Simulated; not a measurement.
# CoFe, PBE: a self-consistent calculation at fixed positions

Program: an electronic-structure code (development build), plane waves with its own PAW datasets. The cell is a known structure type with other elements put in, at an estimated volume. It was generated, and needn't be a real material.

## Input

Lengths are in Å, energies in eV and positions fractional. Keys for the starting density, mixing and convergence are left out.

```yaml
crystal:
  lattice:
    - [2.88031197, 0.0, 0.0]
    - [0.0, 2.88031197, 0.0]
    - [0.0, 0.0, 2.88031197]
  atoms:
    - { symbol: Co, position: [0.0, 0.0, 0.0], spin: 2.66, spin_axis: [-0.19875, -0.94855, 0.24647] }
    - { symbol: Fe, position: [0.5, 0.5, 0.5], spin: 3.55, spin_axis: [-0.94204, -0.28284, 0.18048] }
kpoints:
  mp_grid: { grid: [6, 6, 6], shift: [0.5, 0.5, 0.5] }
magnetization:
  noncollinear: true
  spin_orbit: false
scf:
  occupations: { method: fermi_dirac }
hamiltonian:
  pseudopotentials: { kind: paw }
  xc: pbe
basis:
  ecutwfc: 420
```

## Result

The moments were held by a constraint that the input above leaves out: spin_locking {"lock_directions": true}.

- Free energy: -9606.4448 eV per cell, -4803.2224 eV per atom (its zero depends on the PAW datasets)
- Energy extrapolated to zero smearing: -9606.4087 eV per cell
- Valence electrons: 33
- k-points at the start of the run: 10
- Spin: spinor wavefunctions
- Total spin moment of the cell: about (-2.9, -2.3, 0.9) μB

Electrons near each atom are the smooth valence density's integral over a sphere (radii in Å: Co 1.39, Fe 1.40). The spheres may overlap, only waves up to 11 Å⁻¹ are summed, and the values aren't ionic charges. The spin moments are the program's own, under a smooth weight round each atom that overlaps its neighbours', so an atom can show some of a neighbour's spin and they needn't add up to the total.

| Atom | Electrons | Spin moment (x, y, z), μB |
|---|---|---|
| Co 1 | 16.75 | -0.37, -1.52, 0.40 |
| Fe 2 | 15.71 | -2.48, -0.75, 0.48 |

Long-wave Fourier components of the smooth valence density, as its integral over the cell times exp(-iG·r), in electrons:

| h k l | d, Å | Re | Im |
|---|---|---|---|
| 0 0 1 | 2.880 | 1.18 | 0.00 |
| 0 1 0 | 2.880 | 1.18 | 0.00 |
| 1 0 0 | 2.880 | 1.18 | 0.00 |
| 0 1 1 | 2.037 | 18.2 | 0.00 |
| 0 1 -1 | 2.037 | 18.2 | 0.00 |
| 1 0 1 | 2.037 | 18.2 | 0.00 |
| 1 0 -1 | 2.037 | 18.2 | 0.00 |
| 1 1 0 | 2.037 | 18.2 | 0.00 |
| 1 -1 0 | 2.037 | 18.2 | 0.00 |
| 1 1 1 | 1.663 | 1.15 | 0.00 |
| 1 1 -1 | 1.663 | 1.15 | 0.00 |
| 1 -1 1 | 1.663 | 1.15 | 0.00 |
| 1 -1 -1 | 1.663 | 1.15 | 0.00 |
| 0 0 2 | 1.440 | 12.3 | 0.00 |
